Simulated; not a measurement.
# Zr2Fe2Cl11, PBE: a self-consistent calculation at fixed positions

Program: an electronic-structure code (development build), plane waves with its own PAW datasets. The cell is a crystal's, with a point defect. It was generated, and needn't be a real material.

## Input

Lengths are in Å, energies in eV and positions fractional. Keys for the starting density, mixing and convergence are left out.

```yaml
crystal:
  lattice:
    - [3.108625, 5.482068, 0.022413]
    - [-3.194526, 5.531664, -0.022146]
    - [0.083588, 0.00029, 11.61461]
  atoms:
    - { symbol: Zr, position: [0.664458, 0.669917, 0.752982] }
    - { symbol: Zr, position: [0.326163, 0.33791, 0.246807] }
    - { symbol: Fe, position: [0.995128, 0.996578, 0.752894] }
    - { symbol: Fe, position: [0.002704, 0.001395, 0.246621] }
    - { symbol: Cl, position: [0.319881, 0.980701, 0.628549] }
    - { symbol: Cl, position: [0.670901, 0.339286, 0.626827] }
    - { symbol: Cl, position: [0.999403, 0.679827, 0.625492] }
    - { symbol: Cl, position: [0.69012, 0.969347, 0.863786] }
    - { symbol: Cl, position: [0.967285, 0.342732, 0.863759] }
    - { symbol: Cl, position: [0.651078, 0.03772, 0.369033] }
    - { symbol: Cl, position: [0.309099, 0.678148, 0.36775] }
    - { symbol: Cl, position: [0.0165, 0.30802, 0.36835] }
    - { symbol: Cl, position: [0.295164, 0.031, 0.133978] }
    - { symbol: Cl, position: [0.026076, 0.67346, 0.131986] }
    - { symbol: Cl, position: [0.647734, 0.32091, 0.131548] }
kpoints:
  mp_grid: { grid: [4, 3, 2], shift: [0.0, 0.0, 0.0] }
magnetization:
  spin_polarized: false
scf:
  occupations: { method: fermi_dirac }
  lower_state_search: "off"
hamiltonian:
  pseudopotentials: { kind: paw }
  xc: pbe
basis:
  ecutwfc: 420
```

## Result

- Free energy: -29219.3732 eV per cell, -1947.9582 eV per atom (its zero depends on the PAW datasets)
- Energy extrapolated to zero smearing: -29219.2177 eV per cell
- Valence electrons: 133
- k-points at the start of the run: 14
- Spin: not polarised

Electrons near each atom are the smooth valence density's integral over a sphere (radii in Å: Zr 1.40, Fe 1.40, Cl 1.28). The spheres may overlap, only waves up to 11 Å⁻¹ are summed, and the values aren't ionic charges.

| Atom | Electrons |
|---|---|
| Zr 1 | 9.94 |
| Zr 2 | 10.07 |
| Fe 3 | 15.25 |
| Fe 4 | 15.39 |
| Cl 5 | 6.20 |
| Cl 6 | 6.19 |
| Cl 7 | 6.16 |
| Cl 8 | 6.28 |
| Cl 9 | 6.26 |
| Cl 10 | 6.23 |
| Cl 11 | 6.21 |
| Cl 12 | 6.23 |
| Cl 13 | 6.27 |
| Cl 14 | 6.26 |
| Cl 15 | 6.26 |

Long-wave Fourier components of the smooth valence density, as its integral over the cell times exp(-iG·r), in electrons:

| h k l | d, Å | Re | Im |
|---|---|---|---|
| 0 0 1 | 11.614 | -4.39 | -5.18 |
| 0 0 2 | 5.807 | -52.7 | -6.19 |
| 0 1 0 | 5.507 | 23.3 | -5.03 |
| 1 1 0 | 5.506 | 17.4 | 1.35 |
| 1 0 0 | 5.433 | 24.4 | 3.15 |
| 0 1 -1 | 5.000 | 16.7 | -4.09 |
| 1 1 1 | 4.976 | 12.4 | -3.54 |
| 1 1 -1 | 4.975 | -19.8 | 4.90 |
| 0 1 1 | 4.952 | -13.8 | -1.50 |
| 1 0 1 | 4.945 | -20.1 | 5.59 |
| 1 0 -1 | 4.898 | 24.9 | 1.85 |
| 0 1 -2 | 4.021 | -22.6 | -2.02 |
| 1 1 2 | 3.996 | -16.6 | -5.87 |
| 1 1 -2 | 3.995 | -18.6 | 5.76 |

This state isn't known to be the ground state.
